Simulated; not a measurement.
# V2Mg2O6, PBE: a self-consistent calculation at fixed positions

Program: an electronic-structure code (development build), plane waves with its own PAW datasets. The cell is a slab in vacuum. It was generated, and needn't be a real material.

## Input

Lengths are in Å, energies in eV and positions fractional. Keys for the starting density, mixing and convergence are left out.

```yaml
crystal:
  lattice:
    - [5.240999, 0.0, 0.0]
    - [0.022159, 5.28886, 0.0]
    - [0.0, 0.0, 16.160802]
  atoms:
    - { symbol: V, position: [0.002605, 0.584627, 0.159607], spin: -0.35 }
    - { symbol: V, position: [0.007514, 0.098017, 0.252034], spin: -0.35 }
    - { symbol: Mg, position: [0.510873, 0.589656, 0.242099] }
    - { symbol: Mg, position: [0.507886, 0.090993, 0.164536] }
    - { symbol: O, position: [0.753459, 0.835863, 0.205914] }
    - { symbol: O, position: [0.244705, 0.343851, 0.205296] }
    - { symbol: O, position: [0.23971, 0.846822, 0.204696] }
    - { symbol: O, position: [0.759549, 0.347497, 0.206383] }
    - { symbol: O, position: [0.502533, 0.084695, 0.054038] }
    - { symbol: O, position: [0.002897, 0.586016, 0.053765] }
kpoints:
  mp_grid: { grid: [4, 4, 1], shift: [0.5, 0.5, 0.0] }
magnetization:
  spin_polarized: true
scf:
  occupations: { method: fermi_dirac }
  lower_state_search: "off"
hamiltonian:
  pseudopotentials: { kind: paw }
  xc: pbe
basis:
  ecutwfc: 420
```

## Result

- Free energy: -13078.7543 eV per cell, -1307.8754 eV per atom (its zero depends on the PAW datasets)
- Valence electrons: 82
- Spin: collinear
- Total spin moment of the cell: about -2.0 μB

Electrons near each atom are the smooth valence density's integral over a sphere (radii in Å: V 1.40, Mg 1.40, O 0.95). The spheres may overlap, only waves up to 11 Å⁻¹ are summed, and the values aren't ionic charges. The spin moments are the program's own, from other spheres that don't overlap.

| Atom | Electrons | Spin moment, μB |
|---|---|---|
| V 1 | 13.37 | -0.50 |
| V 2 | 12.52 | -1.66 |
| Mg 3 | 9.83 | 0.00 |
| Mg 4 | 10.34 | 0.00 |
| O 5 | 5.77 | 0.01 |
| O 6 | 5.78 | 0.01 |
| O 7 | 5.75 | 0.03 |
| O 8 | 5.79 | 0.02 |
| O 9 | 5.36 | 0.88 |
| O 10 | 5.50 | 0.09 |

Long-wave Fourier components of the smooth valence density, as the integral over the cell of the density times exp(-iG·r), in electrons:

| h k l | d, Å | Re | Im |
|---|---|---|---|
| 0 0 1 | 16.161 | 30.3 | -68.3 |
| 0 0 2 | 8.080 | -41.1 | -39.2 |
| 0 0 3 | 5.387 | -31.0 | 23.4 |
| 0 1 0 | 5.289 | -0.55 | -0.71 |
| 1 0 0 | 5.241 | 5.51 | 0.32 |
| 0 1 1 | 5.027 | -2.73 | 1.14 |
| 0 1 -1 | 5.027 | -0.88 | 0.85 |
| 1 0 1 | 4.985 | 1.24 | -4.84 |
| 1 0 -1 | 4.985 | 0.60 | 5.00 |
| 0 1 2 | 4.425 | 0.70 | 4.34 |
| 0 1 -2 | 4.425 | -2.42 | -1.49 |
| 1 0 2 | 4.397 | -3.21 | -1.57 |
| 1 0 -2 | 4.397 | -3.52 | 0.95 |
| 0 0 4 | 4.040 | 18.6 | 24.1 |

This state isn't known to be the ground state.
